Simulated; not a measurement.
# Na4Tl4, a composed functional: a self-consistent calculation at fixed positions

Program: an electronic-structure code (development build), plane waves with its own PAW datasets. The cell is a slab in vacuum. It was generated, and needn't be a real material.

## Input

Lengths are in Å, energies in eV and positions fractional. Keys for the starting density, mixing and convergence are left out.

```yaml
crystal:
  lattice:
    - [5.259612, 0.0, 0.0]
    - [2.603267, 4.531313, 0.0]
    - [0.0, 0.0, 18.494175]
  atoms:
    - { symbol: Na, position: [0.258126, 0.245501, 0.082212] }
    - { symbol: Na, position: [0.568842, 0.575902, 0.323388] }
    - { symbol: Na, position: [0.95759, 0.890664, 0.022683] }
    - { symbol: Na, position: [0.252195, 0.241862, 0.253289] }
    - { symbol: Tl, position: [0.569182, 0.584531, 0.145631] }
    - { symbol: Tl, position: [0.908368, 0.906232, 0.373323] }
    - { symbol: Tl, position: [0.915046, 0.921563, 0.198698] }
    - { symbol: Tl, position: [0.299969, 0.246153, 0.432256] }
kpoints:
  mp_grid: { grid: [4, 4, 1], shift: [0.0, 0.5, 0.0] }
magnetization:
  spin_polarized: false
scf:
  occupations: { method: fermi_dirac }
  lower_state_search: "off"
hamiltonian:
  pseudopotentials: { kind: paw }
  xc: { exchange: slater, correlation: vwn5 }
basis:
  ecutwfc: 420
```

## Result

- Free energy: -50456.5022 eV per cell, -6307.0628 eV per atom (its zero depends on the PAW datasets)
- Energy extrapolated to zero smearing: -50456.4405 eV per cell
- Valence electrons: 88
- k-points at the start of the run: 8
- Spin: not polarised

Electrons near each atom are the smooth valence density's integral over a sphere (radii in Å: Na 1.40, Tl 1.40). The spheres may overlap, only waves up to 11 Å⁻¹ are summed, and the values aren't ionic charges.

| Atom | Electrons |
|---|---|
| Na 1 | 8.29 |
| Na 2 | 8.30 |
| Na 3 | 8.21 |
| Na 4 | 8.31 |
| Tl 5 | 11.31 |
| Tl 6 | 11.30 |
| Tl 7 | 11.31 |
| Tl 8 | 11.24 |

Long-wave Fourier components of the smooth valence density, as its integral over the cell times exp(-iG·r), in electrons:

| h k l | d, Å | Re | Im |
|---|---|---|---|
| 0 0 1 | 18.494 | 3.61 | -59.1 |
| 0 0 2 | 9.247 | -6.20 | -0.48 |
| 0 0 3 | 6.165 | 1.62 | -18.0 |
| 0 0 4 | 4.623 | -8.50 | 4.44 |
| 1 0 0 | 4.561 | 4.52 | -4.87 |
| 1 1 0 | 4.537 | -0.99 | 11.9 |
| 0 1 0 | 4.531 | 8.02 | -1.63 |
| 1 0 1 | 4.428 | 3.81 | 2.69 |
| 1 0 -1 | 4.428 | 4.62 | 2.75 |
| 1 1 1 | 4.407 | 10.5 | -3.33 |
| 1 1 -1 | 4.407 | 2.13 | -0.52 |
| 0 1 1 | 4.401 | 1.26 | 3.53 |
| 0 1 -1 | 4.401 | 0.31 | 8.51 |
| 1 0 2 | 4.090 | 4.67 | -5.07 |

This state isn't known to be the ground state.
